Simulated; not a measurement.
# Ir3BTm, LDA: a self-consistent calculation at fixed positions

Program: an electronic-structure code (development build), plane waves with its own PAW datasets. The cell is a known structure type with other elements put in, then strained and with its atoms displaced. It was generated, and needn't be a real material.

## Input

Lengths are in Å, energies in eV and positions fractional. Keys for the starting density, mixing and convergence are left out.

```yaml
crystal:
  lattice:
    - [4.18669, -0.036418, -0.092822]
    - [-0.036418, 4.026535, 0.061548]
    - [-0.092822, 0.061548, 3.967278]
  atoms:
    - { symbol: Ir, position: [0.996878, 0.500928, 0.498303], spin: 1.0 }
    - { symbol: Ir, position: [0.495883, 0.002474, 0.498348], spin: 1.0 }
    - { symbol: Ir, position: [0.493321, 0.504013, 0.992122], spin: 1.0 }
    - { symbol: B, position: [0.497306, 0.497493, 0.499111] }
    - { symbol: Tm, position: [0.011603, 0.00725, 0.009123], spin: 2.0 }
kpoints:
  mp_grid: { grid: [4, 5, 5], shift: [0.0, 0.5, 0.0] }
magnetization:
  spin_polarized: true
  magnetic_field: -9.42
scf:
  occupations: { method: fermi_dirac }
hamiltonian:
  pseudopotentials: { kind: paw }
  xc: lda
basis:
  ecutwfc: 420
```

## Result

- Free energy: -47824.3991 eV per cell, -9564.8798 eV per atom (its zero depends on the PAW datasets)
- Energy extrapolated to zero smearing: -47824.2061 eV per cell
- Valence electrons: 77
- k-points at the start of the run: 51
- Spin: collinear
- Total spin moment of the cell: about -1.8 μB

Electrons near each atom are the smooth valence density's integral over a sphere (radii in Å: Ir 1.40, B 1.15, Tm 1.40). The spheres may overlap, only waves up to 11 Å⁻¹ are summed, and the values aren't ionic charges. The spin moments are the program's own, from other spheres that don't overlap.

| Atom | Electrons | Spin moment, μB |
|---|---|---|
| Ir 1 | 16.32 | -0.04 |
| Ir 2 | 16.43 | -0.03 |
| Ir 3 | 16.48 | -0.03 |
| B 4 | 4.20 | 0.00 |
| Tm 5 | 21.25 | -1.61 |

Long-wave Fourier components of the smooth valence density, as its integral over the cell times exp(-iG·r), in electrons:

| h k l | d, Å | Re | Im |
|---|---|---|---|
| 1 0 0 | 4.183 | 3.72 | -2.00 |
| 0 1 0 | 4.025 | 3.82 | -0.67 |
| 0 0 1 | 3.963 | 3.84 | -0.69 |
| 1 0 -1 | 2.944 | 7.11 | -0.09 |
| 1 -1 0 | 2.925 | 7.08 | -0.43 |
| 1 1 0 | 2.876 | 6.95 | -1.84 |
| 0 1 1 | 2.867 | 6.99 | -1.69 |
| 1 0 1 | 2.814 | 6.93 | -2.75 |
| 0 1 -1 | 2.782 | 7.03 | 0.98 |
| 1 -1 -1 | 2.416 | 35.7 | 0.90 |
| 1 1 -1 | 2.338 | 34.3 | -1.06 |
| 1 1 1 | 2.317 | 33.7 | -1.51 |
| 1 -1 1 | 2.295 | 33.5 | 0.37 |
| 2 0 0 | 2.091 | 31.0 | -0.65 |

This state isn't known to be the ground state. An open f shell has many self-consistent states, and a run often ends in a higher one.
